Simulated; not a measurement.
# OH2, PBE: a self-consistent calculation at fixed positions

Program: an electronic-structure code (development build), plane waves with its own PAW datasets. The system is an isolated atom, molecule or cluster in a periodic box.

## Input

Lengths are in Å, energies in eV and positions fractional. Keys for the starting density, mixing and convergence are left out.

```yaml
crystal:
  lattice:
    - [11.765299, 0.0, 0.0]
    - [0.0, 11.554195, 0.0]
    - [0.0, 0.0, 11.510084]
  atoms:
    - { symbol: O, position: [0.531580527, 0.536162268, 0.492933447] }
    - { symbol: H, position: [0.544484869, 0.463837732, 0.534384638] }
    - { symbol: H, position: [0.455515131, 0.531007376, 0.465615362] }
kpoints:
  mp_grid: { grid: [1, 1, 1], shift: [0.0, 0.0, 0.0] }
magnetization:
  spin_polarized: false
scf:
  occupations: { method: fixed }
  lower_state_search: "off"
hamiltonian:
  pseudopotentials: { kind: paw }
  xc: pbe
basis:
  ecutwfc: 420
```

## Result

- Free energy: -599.2126 eV per cell, -199.7375 eV per atom (its zero depends on the PAW datasets)
- Valence electrons: 8
- k-points at the start of the run: 1
- Spin: not polarised

Electrons near each atom are the smooth valence density's integral over a sphere (radii in Å: O 0.95, H 0.66). The spheres may overlap, only waves up to 11 Å⁻¹ are summed, and the values aren't ionic charges.

| Atom | Electrons |
|---|---|
| O 1 | 5.96 |
| H 2 | 1.03 |
| H 3 | 1.10 |

Long-wave Fourier components of the smooth valence density, as its integral over the cell times exp(-iG·r), in electrons:

| h k l | d, Å | Re | Im |
|---|---|---|---|
| 1 0 0 | 11.765 | -7.62 | 1.27 |
| 0 1 0 | 11.554 | -7.59 | 1.43 |
| 0 0 1 | 11.510 | -7.74 | -0.29 |
| 1 1 0 | 8.244 | 7.02 | -2.57 |
| 1 -1 0 | 8.244 | 7.45 | 0.16 |
| 1 0 1 | 8.228 | 7.38 | -0.97 |
| 1 0 -1 | 8.228 | 7.37 | -1.51 |
| 0 1 1 | 8.154 | 7.44 | -1.12 |
| 0 1 -1 | 8.154 | 7.25 | -1.67 |
| 1 1 1 | 6.702 | -6.89 | 2.25 |
| 1 1 -1 | 6.702 | -6.70 | 2.75 |
| 1 -1 1 | 6.702 | -7.13 | -0.43 |
| 1 -1 -1 | 6.702 | -7.30 | 0.12 |
| 2 0 0 | 5.883 | 6.60 | -2.31 |

This state isn't known to be the ground state.
